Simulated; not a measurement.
# Mo4Se8Ga, PBE: a self-consistent calculation at fixed positions

Program: an electronic-structure code (development build), plane waves with its own PAW datasets. The cell matches entry 4003973 of the Crystallography Open Database, at 1.000 times its volume per atom.

## Input

Lengths are in Å, energies in eV and positions fractional. Keys for the starting density, mixing and convergence are left out.

```yaml
crystal:
  lattice:
    - [3.609591, 2.084, 5.814269]
    - [-3.609591, 2.084, 5.814269]
    - [0.0, -4.168, 5.814269]
  atoms:
    - { symbol: Mo, position: [0.4017, 0.4017, 0.4017] }
    - { symbol: Mo, position: [0.3974, 0.8058, 0.3974] }
    - { symbol: Mo, position: [0.3974, 0.3974, 0.8058] }
    - { symbol: Mo, position: [0.8058, 0.3974, 0.3974] }
    - { symbol: Se, position: [0.6351, 0.6351, 0.6351] }
    - { symbol: Se, position: [0.6393, 0.0898, 0.6393] }
    - { symbol: Se, position: [0.6393, 0.6393, 0.0898] }
    - { symbol: Se, position: [0.0898, 0.6393, 0.6393] }
    - { symbol: Se, position: [0.1365, 0.1365, 0.1365] }
    - { symbol: Se, position: [0.1378, 0.5911, 0.1378] }
    - { symbol: Se, position: [0.1378, 0.1378, 0.5911] }
    - { symbol: Se, position: [0.5911, 0.1378, 0.1378] }
    - { symbol: Ga, position: [0.0, 0.0, 0.0] }
kpoints:
  mp_grid: { grid: [3, 3, 3], shift: [0.5, 0.5, 0.5] }
magnetization:
  spin_polarized: false
scf:
  occupations: { method: fermi_dirac, width: 0.0171 }
  lower_state_search: "off"
hamiltonian:
  pseudopotentials: { kind: paw }
  xc: pbe
basis:
  ecutwfc: 420
```

## Result

- Free energy: -67367.2594 eV per cell, -5182.0969 eV per atom (its zero depends on the PAW datasets)
- Energy extrapolated to zero smearing: -67367.2516 eV per cell
- Valence electrons: 197
- k-points at the start of the run: 6
- Spin: not polarised

Electrons near each atom are the smooth valence density's integral over a sphere (radii in Å: Mo 1.40, Se 1.40, Ga 1.40). The spheres may overlap, only waves up to 11 Å⁻¹ are summed, and the values aren't ionic charges.

| Atom | Electrons |
|---|---|
| Mo 1 | 12.82 |
| Mo 2 | 12.84 |
| Mo 3 | 12.84 |
| Mo 4 | 12.84 |
| Se 5 | 15.27 |
| Se 6 | 15.26 |
| Se 7 | 15.26 |
| Se 8 | 15.26 |
| Se 9 | 15.15 |
| Se 10 | 15.13 |
| Se 11 | 15.13 |
| Se 12 | 15.13 |
| Ga 13 | 12.25 |

Long-wave Fourier components of the smooth valence density, as its integral over the cell times exp(-iG·r), in electrons:

| h k l | d, Å | Re | Im |
|---|---|---|---|
| 0 0 1 | 5.885 | -12.7 | -9.69 |
| 0 1 0 | 5.885 | -12.7 | -9.69 |
| 1 0 0 | 5.885 | -12.7 | -9.69 |
| 1 1 1 | 5.814 | -14.2 | 10.1 |
| 0 1 1 | 5.081 | 8.84 | 0.07 |
| 1 0 1 | 5.081 | 8.84 | 0.07 |
| 1 1 0 | 5.081 | 8.84 | 0.07 |
| 1 -1 0 | 3.610 | 14.9 | 0.00 |
| 0 1 -1 | 3.610 | 14.9 | 0.00 |
| 1 0 -1 | 3.610 | 14.9 | 0.00 |
| 1 1 2 | 3.577 | 15.0 | -0.83 |
| 1 2 1 | 3.577 | 15.0 | -0.83 |
| 2 1 1 | 3.577 | 15.0 | -0.83 |
| 1 1 -1 | 3.077 | 15.7 | 10.8 |

This state isn't known to be the ground state.
